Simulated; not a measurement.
# Lu4Si4Al2, r2SCAN: a self-consistent calculation at fixed positions

Program: an electronic-structure code (development build), plane waves with its own PAW datasets. The cell is strained, with displaced atoms. It was generated, and needn't be a real material.

## Input

Lengths are in Å, energies in eV and positions fractional. Keys for the starting density, mixing and convergence are left out.

```yaml
crystal:
  lattice:
    - [-3.961334, 2.73784, 5.673655]
    - [4.317848, -2.967594, 2.24957]
    - [4.264005, 2.772684, 2.087002]
  atoms:
    - { symbol: Lu, position: [0.374553, 0.077965, 0.74378] }
    - { symbol: Lu, position: [0.892085, 0.639264, 0.709619] }
    - { symbol: Lu, position: [0.098415, 0.384651, 0.293797] }
    - { symbol: Lu, position: [0.613207, 0.849966, 0.306923] }
    - { symbol: Si, position: [0.255403, 0.003056, 0.270303] }
    - { symbol: Si, position: [0.732366, 0.479018, 0.249596] }
    - { symbol: Si, position: [0.239624, 0.493068, 0.721357] }
    - { symbol: Si, position: [0.733497, 0.045676, 0.752652] }
    - { symbol: Al, position: [0.980299, 0.971981, 0.004135] }
    - { symbol: Al, position: [0.530575, 0.510748, 0.992573] }
kpoints:
  mp_grid: { grid: [3, 4, 4], shift: [0.0, 0.0, 0.0] }
magnetization:
  spin_polarized: false
scf:
  occupations: { method: fermi_dirac }
  lower_state_search: "off"
hamiltonian:
  pseudopotentials: { kind: paw }
  xc: r2scan
basis:
  ecutwfc: 500
```

## Result

- Free energy: -62616.4969 eV per cell, -6261.6497 eV per atom (its zero depends on the PAW datasets)
- Energy extrapolated to zero smearing: -62616.4379 eV per cell
- Valence electrons: 122
- k-points at the start of the run: 26
- Spin: not polarised

Electrons near each atom are the smooth valence density's integral over a sphere (radii in Å: Lu 1.40, Si 1.40, Al 1.40). The spheres may overlap, only waves up to 11 Å⁻¹ are summed, and the values aren't ionic charges.

| Atom | Electrons |
|---|---|
| Lu 1 | 22.97 |
| Lu 2 | 23.00 |
| Lu 3 | 22.90 |
| Lu 4 | 23.02 |
| Si 5 | 3.45 |
| Si 6 | 3.76 |
| Si 7 | 3.41 |
| Si 8 | 3.58 |
| Al 9 | 2.39 |
| Al 10 | 2.51 |

Long-wave Fourier components of the smooth valence density, as its integral over the cell times exp(-iG·r), in electrons:

| h k l | d, Å | Re | Im |
|---|---|---|---|
| 1 0 0 | 6.906 | 2.44 | 0.48 |
| 1 -1 0 | 4.765 | -7.24 | -0.23 |
| 0 1 1 | 4.762 | 0.00 | 3.47 |
| 0 0 1 | 4.698 | -16.6 | 1.47 |
| 0 1 0 | 4.667 | 1.61 | 8.57 |
| 1 0 1 | 4.406 | 0.63 | -3.22 |
| 1 -1 -1 | 4.189 | -64.6 | -2.78 |
| 1 1 1 | 3.698 | 7.99 | 0.45 |
| 1 0 -1 | 3.513 | -5.25 | -2.53 |
| 2 0 0 | 3.453 | 8.12 | -0.14 |
| 2 -1 0 | 3.448 | -3.40 | 5.84 |
| 1 1 0 | 3.338 | -69.3 | -7.93 |
| 2 0 1 | 3.168 | -68.6 | 1.12 |
| 2 -1 -1 | 2.990 | -2.50 | -4.36 |

This state isn't known to be the ground state.
